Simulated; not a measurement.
# CePd3B, PBE: a self-consistent calculation at fixed positions

Program: an electronic-structure code (development build), plane waves with its own PAW datasets. The cell matches entry 1511029 of the Crystallography Open Database, at 1.005 times its volume per atom.

## Input

Lengths are in Å, energies in eV and positions fractional. Keys for the starting density, mixing and convergence are left out.

```yaml
crystal:
  lattice:
    - [4.211752, 0.0, 0.0]
    - [0.0, 4.211752, 0.0]
    - [0.0, 0.0, 4.211752]
  atoms:
    - { symbol: Ce, position: [0.0, 0.0, 0.0] }
    - { symbol: Pd, position: [0.0, 0.5, 0.5] }
    - { symbol: Pd, position: [0.5, 0.0, 0.5] }
    - { symbol: Pd, position: [0.5, 0.5, 0.0] }
    - { symbol: B, position: [0.5, 0.5, 0.5] }
kpoints:
  mp_grid: { grid: [4, 4, 4], shift: [0.0, 0.0, 0.0] }
magnetization:
  spin_polarized: false
scf:
  occupations: { method: fermi_dirac }
  lower_state_search: "off"
hamiltonian:
  pseudopotentials: { kind: paw }
  xc: pbe
basis:
  ecutwfc: 420
```

## Result

- Free energy: -27652.1132 eV per cell, -5530.4226 eV per atom (its zero depends on the PAW datasets)
- Energy extrapolated to zero smearing: -27651.9858 eV per cell
- Valence electrons: 69
- k-points at the start of the run: 10
- Spin: not polarised

Electrons near each atom are the smooth valence density's integral over a sphere (radii in Å: Ce 1.40, Pd 1.40, B 1.15). The spheres may overlap, only waves up to 11 Å⁻¹ are summed, and the values aren't ionic charges.

| Atom | Electrons |
|---|---|
| Ce 1 | 9.46 |
| Pd 2 | 17.64 |
| Pd 3 | 17.64 |
| Pd 4 | 17.64 |
| B 5 | 3.30 |

Long-wave Fourier components of the smooth valence density, as its integral over the cell times exp(-iG·r), in electrons:

| h k l | d, Å | Re | Im |
|---|---|---|---|
| 0 0 1 | 4.212 | -9.17 | 0.00 |
| 0 1 0 | 4.212 | -9.17 | 0.00 |
| 1 0 0 | 4.212 | -9.17 | 0.00 |
| 0 1 1 | 2.978 | -5.75 | 0.00 |
| 0 1 -1 | 2.978 | -5.75 | 0.00 |
| 1 0 1 | 2.978 | -5.75 | 0.00 |
| 1 0 -1 | 2.978 | -5.75 | 0.00 |
| 1 1 0 | 2.978 | -5.75 | 0.00 |
| 1 -1 0 | 2.978 | -5.75 | 0.00 |
| 1 1 1 | 2.432 | 30.6 | 0.00 |
| 1 1 -1 | 2.432 | 30.6 | 0.00 |
| 1 -1 1 | 2.432 | 30.6 | 0.00 |
| 1 -1 -1 | 2.432 | 30.6 | 0.00 |
| 0 0 2 | 2.106 | 26.3 | 0.00 |

This state isn't known to be the ground state.
